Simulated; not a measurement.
# CaTl3, a composed functional: a self-consistent calculation at fixed positions

Program: an electronic-structure code (development build), plane waves with its own PAW datasets. The cell is strained, with displaced atoms. It was generated, and needn't be a real material.

## Input

Lengths are in Å, energies in eV and positions fractional. Keys for the starting density, mixing and convergence are left out.

```yaml
crystal:
  lattice:
    - [4.706576, -0.124999, 0.024435]
    - [-0.124999, 4.746499, 0.052852]
    - [0.024435, 0.052852, 4.665941]
  atoms:
    - { symbol: Ca, position: [0.998937, 0.990373, 0.976888] }
    - { symbol: Tl, position: [0.008134, 0.512055, 0.501981] }
    - { symbol: Tl, position: [0.500396, 0.984838, 0.480997] }
    - { symbol: Tl, position: [0.504253, 0.504799, 0.003183] }
kpoints:
  mp_grid: { grid: [2, 2, 2], shift: [0, 0, 0] }
magnetization:
  spin_polarized: false
scf:
  occupations: { method: fermi_dirac }
hamiltonian:
  pseudopotentials: { kind: paw }
  xc:
    exchange: pbe
    correlation: pbe
    exx: [{ coeff: 0.339, omega: 0.567 }, { coeff: 0.03 }]
basis:
  ecutwfc: 420
```

## Result

The hybrid ran on the mesh above. Its free energy and density were then corrected to a 4×4×4 mesh, by adding the change that a PBE run showed between the two meshes.

- Free energy: -36163.7306 eV per cell, -9040.9327 eV per atom (its zero depends on the PAW datasets)
- Valence electrons: 49
- k-points at the start of the run: 8
- Spin: not polarised

Electrons near each atom are the smooth valence density's integral over a sphere (radii in Å: Ca 1.40, Tl 1.40). The spheres may overlap, only waves up to 11 Å⁻¹ are summed, and the values aren't ionic charges.

| Atom | Electrons |
|---|---|
| Ca 1 | 8.43 |
| Tl 2 | 11.34 |
| Tl 3 | 11.34 |
| Tl 4 | 11.35 |

Long-wave Fourier components of the smooth valence density, as its integral over the cell times exp(-iG·r), in electrons:

| h k l | d, Å | Re | Im |
|---|---|---|---|
| 0 1 0 | 4.741 | -2.39 | 2.43 |
| 1 0 0 | 4.701 | -2.37 | -0.16 |
| 0 0 1 | 4.665 | -2.34 | -0.15 |
| 1 -1 0 | 3.430 | -1.72 | 0.26 |
| 0 1 1 | 3.364 | -1.69 | -0.70 |
| 1 0 1 | 3.330 | -1.80 | 2.65 |
| 1 0 -1 | 3.293 | -1.78 | -1.40 |
| 0 1 -1 | 3.288 | -1.70 | -0.71 |
| 1 1 0 | 3.253 | -1.59 | 0.23 |
| 1 -1 -1 | 2.775 | 23.9 | -1.99 |
| 1 -1 1 | 2.753 | 23.9 | 0.58 |
| 1 1 1 | 2.698 | 23.0 | 1.02 |
| 1 1 -1 | 2.639 | 22.6 | -1.44 |
| 0 2 0 | 2.370 | 19.5 | 0.44 |

This state isn't known to be the ground state.
